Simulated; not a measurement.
# CeIn5Rh, a composed functional: a self-consistent calculation at fixed positions

Program: an electronic-structure code (development build), plane waves with its own PAW datasets. The cell is a known structure type with other elements put in, then strained and with its atoms displaced. It was generated, and needn't be a real material.

## Input

Lengths are in Å, energies in eV and positions fractional. Keys for the starting density, mixing and convergence are left out.

```yaml
crystal:
  lattice:
    - [4.667429, 0.012528, -0.006221]
    - [0.012528, 4.764839, 0.084293]
    - [-0.010194, 0.138137, 7.662185]
  atoms:
    - { symbol: Ce, position: [0.957341, 0.957298, 0.980792] }
    - { symbol: In, position: [0.053622, 0.552133, 0.319211] }
    - { symbol: In, position: [0.423719, 0.994458, 0.278689] }
    - { symbol: In, position: [0.009377, 0.47658, 0.636599] }
    - { symbol: In, position: [0.503234, 0.97903, 0.724418] }
    - { symbol: Rh, position: [0.032353, 0.061862, 0.527815] }
    - { symbol: In, position: [0.477575, 0.504973, 0.034669] }
kpoints:
  mp_grid: { grid: [4, 4, 3], shift: [0.0, 0.5, 0.0] }
magnetization:
  spin_polarized: false
scf:
  occupations: { method: fermi_dirac }
  lower_state_search: "off"
hamiltonian:
  pseudopotentials: { kind: paw }
  xc: { exchange: b88, correlation: none }
basis:
  ecutwfc: 420
```

## Result

- Free energy: -40593.8136 eV per cell, -5799.1162 eV per atom (its zero depends on the PAW datasets)
- Energy extrapolated to zero smearing: -40593.6686 eV per cell
- Valence electrons: 94
- k-points at the start of the run: 24
- Spin: not polarised

Electrons near each atom are the smooth valence density's integral over a sphere (radii in Å: Ce 1.40, In 1.40, Rh 1.40). The spheres may overlap, only waves up to 11 Å⁻¹ are summed, and the values aren't ionic charges.

| Atom | Electrons |
|---|---|
| Ce 1 | 9.41 |
| In 2 | 11.71 |
| In 3 | 11.59 |
| In 4 | 11.99 |
| In 5 | 11.58 |
| Rh 6 | 16.57 |
| In 7 | 11.55 |

Long-wave Fourier components of the smooth valence density, as its integral over the cell times exp(-iG·r), in electrons:

| h k l | d, Å | Re | Im |
|---|---|---|---|
| 0 0 1 | 7.659 | -10.6 | -0.28 |
| 0 1 0 | 4.763 | 11.1 | 0.55 |
| 1 0 0 | 4.667 | 11.7 | -10.5 |
| 0 1 1 | 4.111 | -4.41 | 12.5 |
| 1 0 -1 | 3.990 | -15.2 | 2.50 |
| 0 1 -1 | 3.981 | -11.6 | 0.47 |
| 1 0 1 | 3.981 | -28.8 | 8.50 |
| 0 0 2 | 3.829 | 2.19 | -8.35 |
| 1 1 0 | 3.342 | -7.71 | -3.47 |
| 1 -1 0 | 3.325 | -7.01 | 2.98 |
| 1 1 1 | 3.090 | 15.5 | 7.76 |
| 1 -1 -1 | 3.080 | 17.8 | -2.82 |
| 1 1 -1 | 3.038 | 9.48 | 9.30 |
| 0 1 2 | 3.038 | -6.13 | -2.05 |

This state isn't known to be the ground state.
